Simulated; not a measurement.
# V2O6Sr2, r2SCAN +U: a self-consistent calculation at fixed positions

Program: an electronic-structure code (development build), plane waves with its own PAW datasets. The cell is a known structure type with other elements put in, at an estimated volume. It was generated, and needn't be a real material.

## Input

Lengths are in Å, energies in eV and positions fractional. Keys for the starting density, mixing and convergence are left out.

```yaml
crystal:
  lattice:
    - [3.96686333, 0.0, 0.0]
    - [0.0, 3.96686333, 0.0]
    - [0.0, 0.0, 7.93372666]
  atoms:
    - { symbol: V, position: [0.0, 0.0, 0.0], spin: 1.0 }
    - { symbol: V, position: [0.0, 0.0, 0.5], spin: 1.0 }
    - { symbol: O, position: [0.5, 0.0, 0.0] }
    - { symbol: O, position: [0.5, 0.0, 0.5] }
    - { symbol: O, position: [0.0, 0.5, 0.0] }
    - { symbol: O, position: [0.0, 0.5, 0.5] }
    - { symbol: O, position: [0.0, 0.0, 0.25] }
    - { symbol: O, position: [0.0, 0.0, 0.75] }
    - { symbol: Sr, position: [0.5, 0.5, 0.25] }
    - { symbol: Sr, position: [0.5, 0.5, 0.75] }
kpoints:
  mp_grid: { grid: [5, 5, 3], shift: [0.5, 0.5, 0.5] }
magnetization:
  spin_polarized: true
scf:
  occupations: { method: fermi_dirac }
hamiltonian:
  pseudopotentials: { kind: paw }
  xc: r2scan
  hubbard:
    projectors: all-electron-ortho-atomic
    sites: [{ species: V, l: d, u_eff: 5.74 }]
basis:
  ecutwfc: 500
```

## Result

- Free energy: -16360.5294 eV per cell, -1636.0529 eV per atom (its zero depends on the PAW datasets)
- Energy extrapolated to zero smearing: -16360.5291 eV per cell
- Valence electrons: 82
- k-points at the start of the run: 38 (the crystal's symmetry wasn't imposed)
- Spin: collinear
- Total spin moment of the cell: about 2.0 μB

Electrons near each atom are the smooth valence density's integral over a sphere (radii in Å: V 1.40, O 0.95, Sr 1.40). The spheres may overlap, only waves up to 11 Å⁻¹ are summed, and the values aren't ionic charges. The spin moments are the program's own, from other spheres that don't overlap.

| Atom | Electrons | Spin moment, μB |
|---|---|---|
| V 1 | 12.72 | 0.93 |
| V 2 | 12.72 | 0.93 |
| O 3 | 5.74 | -0.06 |
| O 4 | 5.74 | -0.06 |
| O 5 | 5.74 | -0.06 |
| O 6 | 5.74 | -0.06 |
| O 7 | 5.74 | -0.03 |
| O 8 | 5.74 | -0.03 |
| Sr 9 | 8.01 | 0.00 |
| Sr 10 | 8.01 | 0.00 |

Long-wave Fourier components of the smooth valence density, as its integral over the cell times exp(-iG·r), in electrons:

| h k l | d, Å | Re | Im |
|---|---|---|---|
| 0 0 2 | 3.967 | 17.1 | 0.00 |
| 0 1 0 | 3.967 | 17.2 | 0.00 |
| 1 0 0 | 3.967 | 17.2 | 0.00 |
| 0 1 2 | 2.805 | 15.1 | 0.00 |
| 0 1 -2 | 2.805 | 15.1 | 0.00 |
| 1 0 2 | 2.805 | 15.1 | 0.00 |
| 1 0 -2 | 2.805 | 15.1 | 0.00 |
| 1 1 0 | 2.805 | 15.1 | 0.00 |
| 1 -1 0 | 2.805 | 15.1 | 0.00 |
| 1 1 1 | 2.645 | 0.12 | 0.00 |
| 1 1 -1 | 2.645 | 0.12 | 0.00 |
| 1 -1 1 | 2.645 | -0.12 | 0.00 |
| 1 -1 -1 | 2.645 | -0.12 | 0.00 |
| 1 1 2 | 2.290 | -15.0 | 0.00 |

This state isn't known to be the ground state.
